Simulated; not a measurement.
# C8B4Ni2, PBE: a self-consistent calculation at fixed positions

Program: an electronic-structure code (development build), plane waves with its own PAW datasets. The cell is a known structure type with other elements put in, then strained and with its atoms displaced. It was generated, and needn't be a real material.

## Input

Lengths are in Å, energies in eV and positions fractional. Keys for the starting density, mixing and convergence are left out.

```yaml
crystal:
  lattice:
    - [4.507232, 2.730401, 0.024149]
    - [4.580804, -2.853568, -0.186409]
    - [1.440565, -0.178822, -4.223309]
  atoms:
    - { symbol: C, position: [0.480946, 0.823041, 0.974317] }
    - { symbol: C, position: [0.183907, 0.517938, 0.468935] }
    - { symbol: C, position: [0.490711, 0.196209, 0.984549] }
    - { symbol: C, position: [0.830056, 0.491202, 0.526517] }
    - { symbol: B, position: [0.914783, 0.680684, 0.39138] }
    - { symbol: B, position: [0.275775, 0.095546, 0.113827] }
    - { symbol: B, position: [0.126419, 0.263116, 0.654019] }
    - { symbol: B, position: [0.743124, 0.878897, 0.892101] }
    - { symbol: Ni, position: [0.371366, 0.640203, 0.692522] }
    - { symbol: Ni, position: [0.676492, 0.338924, 0.231811] }
    - { symbol: C, position: [0.937587, 0.771147, 0.054906] }
    - { symbol: C, position: [0.252468, 0.043747, 0.46378] }
    - { symbol: C, position: [0.000199, 0.253681, 0.943771] }
    - { symbol: C, position: [0.772785, 0.936188, 0.545331] }
kpoints:
  mp_grid: { grid: [4, 4, 4], shift: [0.5, 0.0, 0.5] }
magnetization:
  spin_polarized: false
scf:
  occupations: { method: fermi_dirac }
  lower_state_search: "off"
hamiltonian:
  pseudopotentials: { kind: paw }
  xc: pbe
basis:
  ecutwfc: 420
```

## Result

- Free energy: -14281.9849 eV per cell, -1020.1418 eV per atom (its zero depends on the PAW datasets)
- Energy extrapolated to zero smearing: -14281.8961 eV per cell
- Valence electrons: 80
- k-points at the start of the run: 32
- Spin: not polarised

Electrons near each atom are the smooth valence density's integral over a sphere (radii in Å: C 1.06, B 1.15, Ni 1.38). The spheres may overlap, only waves up to 11 Å⁻¹ are summed, and the values aren't ionic charges.

| Atom | Electrons |
|---|---|
| C 1 | 3.96 |
| C 2 | 4.31 |
| C 3 | 3.97 |
| C 4 | 4.38 |
| B 5 | 5.83 |
| B 6 | 4.71 |
| B 7 | 5.07 |
| B 8 | 5.17 |
| Ni 9 | 18.00 |
| Ni 10 | 18.01 |
| C 11 | 4.40 |
| C 12 | 4.06 |
| C 13 | 4.36 |
| C 14 | 3.95 |

Long-wave Fourier components of the smooth valence density, as its integral over the cell times exp(-iG·r), in electrons:

| h k l | d, Å | Re | Im |
|---|---|---|---|
| 0 1 0 | 4.668 | -13.7 | -0.69 |
| 1 0 0 | 4.667 | -11.9 | 2.83 |
| 1 1 0 | 4.274 | 17.7 | -2.77 |
| 0 0 1 | 4.188 | -3.38 | 0.28 |
| 1 1 1 | 3.679 | -1.63 | -1.19 |
| 0 1 1 | 3.591 | -12.4 | -6.56 |
| 1 0 1 | 3.325 | 17.7 | 2.62 |
| 1 0 -1 | 2.943 | -20.8 | 8.48 |
| 0 1 -1 | 2.792 | 25.0 | -4.86 |
| 1 -1 0 | 2.785 | -7.12 | 1.10 |
| 1 2 1 | 2.590 | -22.1 | -3.80 |
| 1 1 -1 | 2.585 | -3.23 | 0.75 |
| 1 2 0 | 2.537 | -20.0 | -0.75 |
| 2 1 0 | 2.537 | -18.6 | 3.26 |

This state isn't known to be the ground state.
